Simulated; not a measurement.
# Ho2Sn6, r2SCAN: a self-consistent calculation at fixed positions

Program: an electronic-structure code (development build), plane waves with its own PAW datasets. The cell is strained, with displaced atoms. It was generated, and needn't be a real material.

## Input

Lengths are in Å, energies in eV and positions fractional. Keys for the starting density, mixing and convergence are left out.

```yaml
crystal:
  lattice:
    - [4.565574, 0.005126, -4.548324]
    - [0.012978, 4.586858, 0.007852]
    - [4.595126, 0.020829, 4.577876]
  atoms:
    - { symbol: Ho, position: [0.998857, 0.033437, 0.973168] }
    - { symbol: Ho, position: [0.496119, 0.997209, 0.512525] }
    - { symbol: Sn, position: [0.293182, 0.501013, 0.738687] }
    - { symbol: Sn, position: [0.716096, 0.437518, 0.247765] }
    - { symbol: Sn, position: [0.015303, 0.030037, 0.493791] }
    - { symbol: Sn, position: [0.524427, 0.937411, 0.02805] }
    - { symbol: Sn, position: [0.290088, 0.536471, 0.264094] }
    - { symbol: Sn, position: [0.728564, 0.453107, 0.761053] }
kpoints:
  mp_grid: { grid: [3, 4, 3], shift: [0.5, 0.5, 0.0] }
magnetization:
  spin_polarized: false
scf:
  occupations: { method: fermi_dirac, width: 0.1105 }
  lower_state_search: standard
hamiltonian:
  pseudopotentials: { kind: paw }
  xc: r2scan
basis:
  ecutwfc: 500
```

## Result

- Free energy: -58889.7398 eV per cell, -7361.2175 eV per atom (its zero depends on the PAW datasets)
- Energy extrapolated to zero smearing: -58889.3263 eV per cell
- Valence electrons: 126
- k-points at the start of the run: 18
- Spin: not polarised

Electrons near each atom are the smooth valence density's integral over a sphere (radii in Å: Ho 1.40, Sn 1.40). The spheres may overlap, only waves up to 11 Å⁻¹ are summed, and the values aren't ionic charges.

| Atom | Electrons |
|---|---|
| Ho 1 | 18.96 |
| Ho 2 | 19.10 |
| Sn 3 | 12.37 |
| Sn 4 | 12.39 |
| Sn 5 | 12.26 |
| Sn 6 | 12.39 |
| Sn 7 | 12.38 |
| Sn 8 | 12.37 |

Long-wave Fourier components of the smooth valence density, as its integral over the cell times exp(-iG·r), in electrons:

| h k l | d, Å | Re | Im |
|---|---|---|---|
| 0 0 1 | 6.486 | -1.35 | 2.02 |
| 1 0 0 | 6.444 | -10.4 | 0.80 |
| 0 1 0 | 4.587 | 12.4 | -5.90 |
| 1 0 1 | 4.580 | 12.7 | 9.35 |
| 1 0 -1 | 4.563 | 12.5 | 2.15 |
| 0 1 1 | 3.756 | 1.85 | 2.78 |
| 1 1 0 | 3.740 | 16.1 | -7.63 |
| 1 -1 0 | 3.734 | 0.37 | 9.06 |
| 0 1 -1 | 3.734 | -2.81 | 0.20 |
| 1 1 1 | 3.250 | 11.2 | -4.35 |
| 0 0 2 | 3.243 | 9.74 | 1.44 |
| 1 -1 -1 | 3.240 | 10.9 | 0.34 |
| 1 -1 1 | 3.232 | 12.1 | 9.20 |
| 1 1 -1 | 3.229 | 10.8 | -3.18 |

This state isn't known to be the ground state.
